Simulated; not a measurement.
# SeCH4, r2SCAN: a self-consistent calculation at fixed positions

Program: an electronic-structure code (development build), plane waves with its own PAW datasets. The system is an isolated atom, molecule or cluster in a periodic box.

## Input

Lengths are in Å, energies in eV and positions fractional. Keys for the starting density, mixing and convergence are left out.

```yaml
crystal:
  lattice:
    - [11.775962, 0.0, 0.0]
    - [0.0, 11.820381, 0.0]
    - [0.0, 0.0, 11.288591]
  atoms:
    - { symbol: Se, position: [0.480300763, 0.593134323, 0.58409335] }
    - { symbol: C, position: [0.456804111, 0.451886004, 0.497964651] }
    - { symbol: H, position: [0.601306432, 0.602804661, 0.56536344] }
    - { symbol: H, position: [0.422997186, 0.47499063, 0.41590665] }
    - { symbol: H, position: [0.398693568, 0.397195339, 0.540924642] }
    - { symbol: H, position: [0.537548138, 0.414413514, 0.486311729] }
kpoints:
  mp_grid: { grid: [1, 1, 1], shift: [0.0, 0.0, 0.0] }
magnetization:
  spin_polarized: false
scf:
  occupations: { method: fixed }
  lower_state_search: "off"
hamiltonian:
  pseudopotentials: { kind: paw }
  xc: r2scan
basis:
  ecutwfc: 500
```

## Result

- Free energy: -5793.7376 eV per cell, -965.6229 eV per atom (its zero depends on the PAW datasets)
- Valence electrons: 24
- k-points at the start of the run: 1
- Spin: not polarised

Electrons near each atom are the smooth valence density's integral over a sphere (radii in Å: Se 1.40, C 1.06, H 0.66). The spheres may overlap, only waves up to 11 Å⁻¹ are summed, and the values aren't ionic charges.

| Atom | Electrons |
|---|---|
| Se 1 | 15.33 |
| C 2 | 4.56 |
| H 3 | 0.73 |
| H 4 | 0.94 |
| H 5 | 0.91 |
| H 6 | 0.92 |

Long-wave Fourier components of the smooth valence density, as its integral over the cell times exp(-iG·r), in electrons:

| h k l | d, Å | Re | Im |
|---|---|---|---|
| 0 1 0 | 11.820 | -20.0 | 6.88 |
| 1 0 0 | 11.776 | -22.5 | -3.21 |
| 0 0 1 | 11.289 | -20.8 | 7.87 |
| 1 1 0 | 8.342 | 18.9 | -3.94 |
| 1 -1 0 | 8.342 | 18.6 | 9.44 |
| 0 1 1 | 8.164 | 12.9 | -11.8 |
| 0 1 -1 | 8.164 | 21.7 | 0.79 |
| 1 0 1 | 8.149 | 20.2 | -4.71 |
| 1 0 -1 | 8.149 | 18.9 | 10.4 |
| 1 1 1 | 6.709 | -12.6 | 9.35 |
| 1 1 -1 | 6.709 | -20.1 | -3.45 |
| 1 -1 1 | 6.709 | -20.9 | -2.11 |
| 1 -1 -1 | 6.709 | -11.5 | -13.5 |
| 0 2 0 | 5.910 | 10.2 | -10.2 |

This state isn't known to be the ground state.
